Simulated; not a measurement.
# Tl6I2O2N, a composed functional: a self-consistent calculation at fixed positions

Program: an electronic-structure code (development build), plane waves with its own PAW datasets. The cell is a crystal's, with a point defect. It was generated, and needn't be a real material.

## Input

Lengths are in Å, energies in eV and positions fractional. Keys for the starting density, mixing and convergence are left out.

```yaml
crystal:
  lattice:
    - [3.57498, 6.191259, 0.006436]
    - [-3.581886, 6.195246, -0.001935]
    - [0.00745, 0.002312, 6.366836]
  atoms:
    - { symbol: Tl, position: [0.154079, 0.161026, 0.2556] }
    - { symbol: Tl, position: [0.830803, 0.319294, 0.772249] }
    - { symbol: Tl, position: [0.683636, 0.169439, 0.2598] }
    - { symbol: Tl, position: [0.834624, 0.855474, 0.749533] }
    - { symbol: Tl, position: [0.156643, 0.680079, 0.249606] }
    - { symbol: Tl, position: [0.315604, 0.840549, 0.749133] }
    - { symbol: I, position: [0.670798, 0.663507, 0.246602] }
    - { symbol: I, position: [0.325764, 0.33805, 0.742147] }
    - { symbol: O, position: [0.007275, 0.009598, 0.007185] }
    - { symbol: O, position: [0.984941, 0.012182, 0.488645] }
    - { symbol: "N", position: [0.98747, 0.531158, 0.020032] }
kpoints:
  mp_grid: { grid: [3, 3, 3], shift: [0.5, 0.0, 0.0] }
magnetization:
  spin_polarized: false
scf:
  occupations: { method: fermi_dirac }
  lower_state_search: "off"
hamiltonian:
  pseudopotentials: { kind: paw }
  xc: { exchange: slater, correlation: lyp }
total_charge: 2
basis:
  ecutwfc: 420
```

## Result

- Free energy: -82272.0101 eV per cell, -7479.2736 eV per atom (its zero depends on the PAW datasets)
- Energy extrapolated to zero smearing: -82271.9287 eV per cell
- Valence electrons: 127
- k-points at the start of the run: 14
- Spin: not polarised

Electrons near each atom are the smooth valence density's integral over a sphere (radii in Å: Tl 1.40, I 1.40, O 0.95, N 1.02). The spheres may overlap, only waves up to 11 Å⁻¹ are summed, and the values aren't ionic charges.

| Atom | Electrons |
|---|---|
| Tl 1 | 11.09 |
| Tl 2 | 11.09 |
| Tl 3 | 11.12 |
| Tl 4 | 11.07 |
| Tl 5 | 11.08 |
| Tl 6 | 11.09 |
| I 7 | 14.86 |
| I 8 | 14.86 |
| O 9 | 5.41 |
| O 10 | 5.39 |
| N 11 | 4.25 |

Long-wave Fourier components of the smooth valence density, as its integral over the cell times exp(-iG·r), in electrons:

| h k l | d, Å | Re | Im |
|---|---|---|---|
| 0 0 1 | 6.367 | 4.53 | -1.26 |
| 0 1 0 | 6.200 | 5.84 | -0.91 |
| 1 0 0 | 6.194 | 16.2 | 1.29 |
| 1 1 0 | 6.193 | 8.04 | 0.24 |
| 0 1 -1 | 4.446 | -12.4 | 0.08 |
| 1 0 1 | 4.445 | 13.4 | -0.79 |
| 1 1 1 | 4.441 | -12.0 | -1.92 |
| 0 1 1 | 4.438 | 2.77 | 2.35 |
| 1 1 -1 | 4.438 | 5.40 | -2.35 |
| 1 0 -1 | 4.434 | -3.43 | 3.37 |
| 1 -1 0 | 3.578 | 13.1 | 0.50 |
| 1 2 0 | 3.578 | 20.6 | -2.75 |
| 2 1 0 | 3.575 | 13.3 | 1.75 |
| 0 0 2 | 3.183 | -52.1 | 1.12 |

This state isn't known to be the ground state.
